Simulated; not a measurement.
# S2TlCo2KMgF3, r2SCAN: a self-consistent calculation at fixed positions

Program: an electronic-structure code (development build), plane waves with its own PAW datasets. The cell is a stack of two films. It was generated, and needn't be a real material.

## Input

Lengths are in Å, energies in eV and positions fractional. Keys for the starting density, mixing and convergence are left out.

```yaml
crystal:
  lattice:
    - [3.912705, 0.000202, -0.002769]
    - [-0.946298, 7.978617, 0.007211]
    - [-0.003998, 0.004661, 5.651207]
  atoms:
    - { symbol: S, position: [0.577575, 0.038595, 0.069215] }
    - { symbol: S, position: [0.944081, 0.754515, 0.451691] }
    - { symbol: Tl, position: [0.265732, 0.39127, 0.253874] }
    - { symbol: Co, position: [0.989689, 0.853935, 0.144875], spin: 3.0 }
    - { symbol: Co, position: [0.527706, 0.933523, 0.399351], spin: 3.0 }
    - { symbol: K, position: [0.799643, 0.505246, 0.870366] }
    - { symbol: Mg, position: [0.296546, 0.805005, 0.681046] }
    - { symbol: F, position: [0.290853, 0.29777, 0.684029] }
    - { symbol: F, position: [0.306795, 0.998674, 0.873686] }
    - { symbol: F, position: [0.799522, 0.801552, 0.670714] }
kpoints:
  mp_grid: { grid: [5, 3, 3], shift: [0.0, 0.5, 0.0] }
magnetization:
  spin_polarized: true
scf:
  occupations: { method: fermi_dirac }
hamiltonian:
  pseudopotentials: { kind: paw }
  xc: r2scan
basis:
  ecutwfc: 500
```

## Result

- Free energy: -29419.5853 eV per cell, -2941.9585 eV per atom (its zero depends on the PAW datasets)
- Energy extrapolated to zero smearing: -29419.5414 eV per cell
- Valence electrons: 99
- k-points at the start of the run: 23
- Spin: collinear
- Total spin moment of the cell: about 2.9 μB

Electrons near each atom are the smooth valence density's integral over a sphere (radii in Å: S 1.32, Tl 1.40, Co 1.39, K 1.40, Mg 1.40, F 0.96). The spheres may overlap, only waves up to 11 Å⁻¹ are summed, and the values aren't ionic charges. The spin moments are the program's own, from other spheres that don't overlap.

| Atom | Electrons | Spin moment, μB |
|---|---|---|
| S 1 | 6.59 | 0.01 |
| S 2 | 7.88 | 0.02 |
| Tl 3 | 11.16 | -0.01 |
| Co 4 | 17.11 | 1.36 |
| Co 5 | 17.10 | 1.42 |
| K 6 | 7.93 | -0.01 |
| Mg 7 | 10.74 | 0.00 |
| F 8 | 6.66 | 0.00 |
| F 9 | 6.96 | 0.01 |
| F 10 | 7.14 | 0.03 |

Long-wave Fourier components of the smooth valence density, as its integral over the cell times exp(-iG·r), in electrons:

| h k l | d, Å | Re | Im |
|---|---|---|---|
| 0 1 0 | 7.979 | 22.8 | 24.9 |
| 0 0 1 | 5.651 | -3.29 | -5.87 |
| 0 1 1 | 4.615 | -2.17 | -13.2 |
| 0 1 -1 | 4.608 | -4.42 | 1.59 |
| 0 2 0 | 3.989 | 3.07 | 43.0 |
| 1 0 0 | 3.885 | -2.51 | -10.0 |
| 1 -1 0 | 3.667 | 1.69 | -10.3 |
| 1 1 0 | 3.342 | -20.1 | 10.9 |
| 0 2 1 | 3.262 | 22.5 | -16.6 |
| 0 2 -1 | 3.257 | -2.79 | 2.97 |
| 1 0 -1 | 3.204 | 11.4 | 5.37 |
| 1 0 1 | 3.200 | 16.3 | -1.66 |
| 1 -1 -1 | 3.079 | -2.21 | -11.9 |
| 1 -1 1 | 3.074 | 14.7 | -19.0 |

This state isn't known to be the ground state.
